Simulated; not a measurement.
# Cl8SbI3, r2SCAN: a self-consistent calculation at fixed positions

Program: an electronic-structure code (development build), plane waves with its own PAW datasets. The cell is a slab in vacuum. It was generated, and needn't be a real material.

## Input

Lengths are in Å, energies in eV and positions fractional. Keys for the starting density, mixing and convergence are left out.

```yaml
crystal:
  lattice:
    - [7.83039, 0.0, 0.0]
    - [0.759628, 7.073964, 0.0]
    - [0.0, 0.0, 22.67876064]
  atoms:
    - { symbol: Cl, position: [0.931053, 0.51603, 0.37970565] }
    - { symbol: Cl, position: [0.111378, 0.581118, 0.5448654] }
    - { symbol: Cl, position: [0.493596, 0.855247, 0.37480002] }
    - { symbol: Cl, position: [0.52353, 0.245811, 0.55812746] }
    - { symbol: Cl, position: [0.458519, 0.782149, 0.53285889] }
    - { symbol: Cl, position: [0.571195, 0.274588, 0.40539361] }
    - { symbol: Sb, position: [0.488677, 0.041947, 0.46109131] }
    - { symbol: I, position: [0.029728, 0.109097, 0.62519998] }
    - { symbol: I, position: [0.173959, 0.651631, 0.37859192] }
    - { symbol: I, position: [0.832858, 0.437563, 0.55484196] }
    - { symbol: Cl, position: [0.21314, 0.164874, 0.45386861] }
    - { symbol: Cl, position: [0.798916, 0.916574, 0.47903016] }
kpoints:
  mp_grid: { grid: [3, 3, 1], shift: [0.5, 0.5, 0.0] }
magnetization:
  spin_polarized: false
scf:
  occupations: { method: fermi_dirac }
  lower_state_search: "off"
hamiltonian:
  pseudopotentials: { kind: paw }
  xc: r2scan
efield:
  axis: 3
  dipole_correction: true
basis:
  ecutwfc: 500
```

## Result

- Free energy: -37755.6726 eV per cell, -3146.3061 eV per atom (its zero depends on the PAW datasets)
- Energy extrapolated to zero smearing: -37755.5923 eV per cell
- Valence electrons: 122
- k-points at the start of the run: 5
- Spin: not polarised

Electrons near each atom are the smooth valence density's integral over a sphere (radii in Å: Cl 1.28, Sb 1.40, I 1.40). The spheres may overlap, only waves up to 11 Å⁻¹ are summed, and the values aren't ionic charges.

| Atom | Electrons |
|---|---|
| Cl 1 | 6.25 |
| Cl 2 | 6.06 |
| Cl 3 | 6.22 |
| Cl 4 | 6.12 |
| Cl 5 | 6.14 |
| Cl 6 | 6.30 |
| Sb 7 | 13.19 |
| I 8 | 14.89 |
| I 9 | 15.07 |
| I 10 | 14.76 |
| Cl 11 | 6.26 |
| Cl 12 | 6.15 |

Long-wave Fourier components of the smooth valence density, as the integral over the cell of the density times exp(-iG·r), in electrons:

| h k l | d, Å | Re | Im |
|---|---|---|---|
| 0 0 1 | 22.679 | -103 | -8.21 |
| 0 0 2 | 11.339 | 57.3 | 10.5 |
| 1 0 0 | 7.786 | 6.18 | -3.95 |
| 0 0 3 | 7.560 | -8.91 | -5.14 |
| 1 0 1 | 7.364 | -10.0 | 13.3 |
| 1 0 -1 | 7.364 | 7.50 | -11.6 |
| 0 1 0 | 7.074 | 3.09 | -6.41 |
| 0 1 1 | 6.753 | 12.6 | 12.5 |
| 0 1 -1 | 6.753 | -19.0 | 0.82 |
| 1 0 2 | 6.418 | 3.83 | -12.7 |
| 1 0 -2 | 6.418 | -23.8 | 25.1 |
| 0 1 2 | 6.002 | -17.3 | -10.1 |
| 0 1 -2 | 6.002 | 24.6 | -3.19 |
| 0 0 4 | 5.670 | -20.3 | -4.70 |

This state isn't known to be the ground state.
